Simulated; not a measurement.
# Au2NdIn, PBE: a self-consistent calculation at fixed positions

Program: an electronic-structure code (development build), plane waves with its own PAW datasets. The cell is a known structure type with other elements put in, then strained and with its atoms displaced. It was generated, and needn't be a real material.

## Input

Lengths are in Å, energies in eV and positions fractional. Keys for the starting density, mixing and convergence are left out.

```yaml
crystal:
  lattice:
    - [0.000568, 3.318996, 3.394313]
    - [3.500503, -0.040291, 3.435172]
    - [3.418077, 3.27743, 0.042134]
  atoms:
    - { symbol: Au, position: [0.228333, 0.249132, 0.271515] }
    - { symbol: Au, position: [0.793167, 0.700675, 0.819556] }
    - { symbol: Nd, position: [0.995939, 0.963112, 0.026653] }
    - { symbol: In, position: [0.499892, 0.547077, 0.480089] }
kpoints:
  mp_grid: { grid: [5, 5, 5], shift: [0.5, 0.0, 0.0] }
magnetization:
  spin_polarized: false
scf:
  occupations: { method: fermi_dirac }
  lower_state_search: "off"
hamiltonian:
  pseudopotentials: { kind: paw }
  xc: pbe
basis:
  ecutwfc: 420
```

## Result

- Free energy: -39227.3778 eV per cell, -9806.8444 eV per atom (its zero depends on the PAW datasets)
- Energy extrapolated to zero smearing: -39227.1090 eV per cell
- Valence electrons: 65
- k-points at the start of the run: 63
- Spin: not polarised

Electrons near each atom are the smooth valence density's integral over a sphere (radii in Å: Au 1.40, Nd 1.40, In 1.40). The spheres may overlap, only waves up to 11 Å⁻¹ are summed, and the values aren't ionic charges.

| Atom | Electrons |
|---|---|
| Au 1 | 18.03 |
| Au 2 | 18.10 |
| Nd 3 | 11.78 |
| In 4 | 11.68 |

Long-wave Fourier components of the smooth valence density, as the integral over the cell of the density times exp(-iG·r), in electrons:

| h k l | d, Å | Re | Im |
|---|---|---|---|
| 0 1 0 | 3.975 | -4.59 | 4.06 |
| 1 0 0 | 3.914 | 5.18 | -0.17 |
| 1 1 1 | 3.913 | -6.00 | 3.47 |
| 0 0 1 | 3.850 | 3.43 | -3.76 |
| 0 1 1 | 3.458 | -9.95 | 2.45 |
| 1 1 0 | 3.393 | -10.4 | -2.81 |
| 1 0 1 | 3.318 | -6.94 | 8.26 |
| 1 2 1 | 2.451 | 28.9 | -1.98 |
| 1 -1 0 | 2.423 | 27.4 | -3.10 |
| 1 0 -1 | 2.393 | 28.3 | 4.13 |
| 2 1 1 | 2.373 | 26.4 | -4.82 |
| 0 1 -1 | 2.371 | 25.2 | 6.79 |
| 1 1 2 | 2.365 | 25.4 | -8.49 |
| 0 2 1 | 2.102 | 1.13 | 3.40 |

This state isn't known to be the ground state. Spin polarisation was switched off, and a magnetic state may lie much lower.
